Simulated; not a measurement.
# Cu2Si2Ca, r2SCAN: a self-consistent calculation at fixed positions

Program: an electronic-structure code (development build), plane waves with its own PAW datasets. The cell is a known structure type with other elements put in, then strained and with its atoms displaced. It was generated, and needn't be a real material.

## Input

Lengths are in Å, energies in eV and positions fractional. Keys for the starting density, mixing and convergence are left out.

```yaml
crystal:
  lattice:
    - [0.010047, 4.158306, -0.01202]
    - [4.137844, 0.010047, -0.027158]
    - [2.106277, 2.098486, -5.040012]
  atoms:
    - { symbol: Cu, position: [0.769935, 0.263841, 0.442678] }
    - { symbol: Cu, position: [0.256845, 0.786206, 0.50596] }
    - { symbol: Si, position: [0.372239, 0.453741, 0.214627] }
    - { symbol: Si, position: [0.614277, 0.591389, 0.76617] }
    - { symbol: Ca, position: [0.931817, 0.957543, 0.019707] }
kpoints:
  mp_grid: { grid: [5, 5, 4], shift: [0.5, 0.5, 0.5] }
magnetization:
  spin_polarized: false
scf:
  occupations: { method: fermi_dirac, width: 0.0111 }
  lower_state_search: "off"
hamiltonian:
  pseudopotentials: { kind: paw }
  xc: r2scan
basis:
  ecutwfc: 500
```

## Result

- Free energy: -16363.6127 eV per cell, -3272.7225 eV per atom (its zero depends on the PAW datasets)
- Energy extrapolated to zero smearing: -16363.6123 eV per cell
- Valence electrons: 56
- k-points at the start of the run: 50
- Spin: not polarised

Electrons near each atom are the smooth valence density's integral over a sphere (radii in Å: Cu 1.40, Si 1.40, Ca 1.40). The spheres may overlap, only waves up to 11 Å⁻¹ are summed, and the values aren't ionic charges.

| Atom | Electrons |
|---|---|
| Cu 1 | 18.63 |
| Cu 2 | 18.60 |
| Si 3 | 3.58 |
| Si 4 | 3.42 |
| Ca 5 | 8.52 |

Long-wave Fourier components of the smooth valence density, as its integral over the cell times exp(-iG·r), in electrons:

| h k l | d, Å | Re | Im |
|---|---|---|---|
| 0 0 1 | 5.020 | -24.6 | -6.33 |
| 1 0 1 | 3.849 | 8.48 | 2.13 |
| 0 1 1 | 3.843 | -3.98 | 1.13 |
| 1 0 0 | 3.834 | 4.72 | 2.58 |
| 0 1 0 | 3.808 | 5.32 | 1.91 |
| 1 1 1 | 2.940 | -21.5 | 5.14 |
| 1 -1 0 | 2.926 | -21.4 | -0.84 |
| 0 1 2 | 2.619 | 18.0 | 2.11 |
| 1 0 2 | 2.614 | -3.85 | -1.26 |
| 1 0 -1 | 2.600 | -1.45 | 4.14 |
| 0 1 -1 | 2.586 | 8.08 | 0.69 |
| 1 1 2 | 2.552 | 28.6 | 4.06 |
| 1 -1 -1 | 2.534 | 29.7 | -0.92 |
| 1 1 0 | 2.522 | 29.9 | -3.41 |

This state isn't known to be the ground state.
